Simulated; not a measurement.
# VO, LC-ωPBE: a self-consistent calculation at fixed positions

Program: an electronic-structure code (development build), plane waves with its own PAW datasets. The cell is a known structure type with other elements put in, at an estimated volume. It was generated, and needn't be a real material.

## Input

Lengths are in Å, energies in eV and positions fractional. Keys for the starting density, mixing and convergence are left out.

```yaml
crystal:
  lattice:
    - [0.0, 2.224695, 2.224695]
    - [2.224695, 0.0, 2.224695]
    - [2.224695, 2.224695, 0.0]
  atoms:
    - { symbol: V, position: [0.0, 0.0, 0.0], spin: 2.0 }
    - { symbol: O, position: [0.5, 0.5, 0.5] }
kpoints:
  mp_grid: { grid: [7, 7, 7], shift: [0, 0, 0] }
magnetization:
  spin_polarized: true
scf:
  occupations: { method: gaussian, width: 0.0725 }
hamiltonian:
  pseudopotentials: { kind: paw }
  xc: lc_wpbe
basis:
  ecutwfc: 420
```

## Result

- Free energy: -3482.4670 eV per cell, -1741.2335 eV per atom (its zero depends on the PAW datasets)
- Energy extrapolated to zero smearing: -3482.4670 eV per cell
- Valence electrons: 19
- k-points at the start of the run: 20
- Spin: collinear
- Total spin moment of the cell: about 3.0 μB

Electrons near each atom are the smooth valence density's integral over a sphere (radii in Å: V 1.40, O 0.95). The spheres may overlap, only waves up to 11 Å⁻¹ are summed, and the values aren't ionic charges. The spin moments are the program's own, from other spheres that don't overlap.

| Atom | Electrons | Spin moment, μB |
|---|---|---|
| V 1 | 12.10 | 2.35 |
| O 2 | 5.74 | 0.08 |

Long-wave Fourier components of the smooth valence density, as its integral over the cell times exp(-iG·r), in electrons:

| h k l | d, Å | Re | Im |
|---|---|---|---|
| 0 0 1 | 2.569 | 3.44 | 0.00 |
| 0 1 0 | 2.569 | 3.44 | 0.00 |
| 1 0 0 | 2.569 | 3.44 | 0.00 |
| 1 1 1 | 2.569 | 3.44 | 0.00 |
| 0 1 1 | 2.225 | 10.0 | 0.00 |
| 1 0 1 | 2.225 | 10.0 | 0.00 |
| 1 1 0 | 2.225 | 10.0 | 0.00 |
| 0 1 -1 | 1.573 | 6.15 | 0.00 |
| 1 0 -1 | 1.573 | 6.15 | 0.00 |
| 1 1 2 | 1.573 | 6.15 | 0.00 |
| 1 -1 0 | 1.573 | 6.15 | 0.00 |
| 1 2 1 | 1.573 | 6.15 | 0.00 |
| 2 1 1 | 1.573 | 6.15 | 0.00 |
| 0 1 2 | 1.341 | 1.67 | 0.00 |

This state isn't known to be the ground state. A hybrid can settle in a wrong state on a partly filled d or f shell, so these values are doubtful.
